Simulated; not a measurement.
# Mn2S4Rb4, a composed functional: a self-consistent calculation at fixed positions

Program: an electronic-structure code (development build), plane waves with its own PAW datasets. The cell is a known structure type with other elements put in, then strained and with its atoms displaced. It was generated, and needn't be a real material.

## Input

Lengths are in Å, energies in eV and positions fractional. Keys for the starting density, mixing and convergence are left out.

```yaml
crystal:
  lattice:
    - [0.024713, 0.049348, 6.353551]
    - [7.055041, 0.011744, 0.027724]
    - [3.525868, 6.506049, -3.112455]
  atoms:
    - { symbol: Mn, position: [0.307976, 0.970133, 0.033032] }
    - { symbol: Mn, position: [0.751795, 0.990637, 0.008381] }
    - { symbol: S, position: [0.865411, 0.302812, 0.748501] }
    - { symbol: S, position: [0.032941, 0.729434, 0.150437] }
    - { symbol: S, position: [0.661212, 0.126861, 0.1975] }
    - { symbol: S, position: [0.362657, 0.905941, 0.748463] }
    - { symbol: Rb, position: [0.122932, 0.126072, 0.331833] }
    - { symbol: Rb, position: [0.842405, 0.792789, 0.70441] }
    - { symbol: Rb, position: [0.342268, 0.497177, 0.708091] }
    - { symbol: Rb, position: [0.588499, 0.548382, 0.223007] }
kpoints:
  mp_grid: { grid: [3, 3, 3], shift: [0.0, 0.5, 0.5] }
magnetization:
  spin_polarized: false
scf:
  occupations: { method: fermi_dirac }
  lower_state_search: "off"
hamiltonian:
  pseudopotentials: { kind: paw }
  xc: { exchange: { slater: 0.58, rpbe: 0.42 }, correlation: pbe }
basis:
  ecutwfc: 420
```

## Result

- Free energy: -23963.9301 eV per cell, -2396.3930 eV per atom (its zero depends on the PAW datasets)
- Energy extrapolated to zero smearing: -23963.6701 eV per cell
- Valence electrons: 90
- k-points at the start of the run: 14
- Spin: not polarised

Electrons near each atom are the smooth valence density's integral over a sphere (radii in Å: Mn 1.40, S 1.32, Rb 1.40). The spheres may overlap, only waves up to 11 Å⁻¹ are summed, and the values aren't ionic charges.

| Atom | Electrons |
|---|---|
| Mn 1 | 13.98 |
| Mn 2 | 14.48 |
| S 3 | 5.10 |
| S 4 | 5.36 |
| S 5 | 5.28 |
| S 6 | 5.22 |
| Rb 7 | 7.56 |
| Rb 8 | 7.48 |
| Rb 9 | 7.47 |
| Rb 10 | 7.51 |

Long-wave Fourier components of the smooth valence density, as its integral over the cell times exp(-iG·r), in electrons:

| h k l | d, Å | Re | Im |
|---|---|---|---|
| 0 0 1 | 6.524 | 25.3 | -1.63 |
| 0 1 1 | 6.214 | 19.3 | -0.43 |
| 0 1 0 | 6.197 | 25.3 | 6.54 |
| 1 0 0 | 5.747 | -3.28 | 2.85 |
| 1 0 -1 | 5.677 | -6.85 | 3.63 |
| 1 1 0 | 4.739 | 3.60 | -0.56 |
| 1 -1 -1 | 4.703 | -3.35 | 2.96 |
| 1 1 1 | 3.860 | -6.77 | -0.01 |
| 1 -1 0 | 3.832 | 1.62 | 1.07 |
| 1 1 -1 | 3.810 | 4.14 | 6.70 |
| 1 -1 -2 | 3.798 | -4.46 | -3.14 |
| 0 1 2 | 3.708 | 33.4 | 0.83 |
| 0 1 -1 | 3.697 | 25.4 | 10.0 |
| 1 0 1 | 3.615 | -4.81 | 4.56 |

This state isn't known to be the ground state.
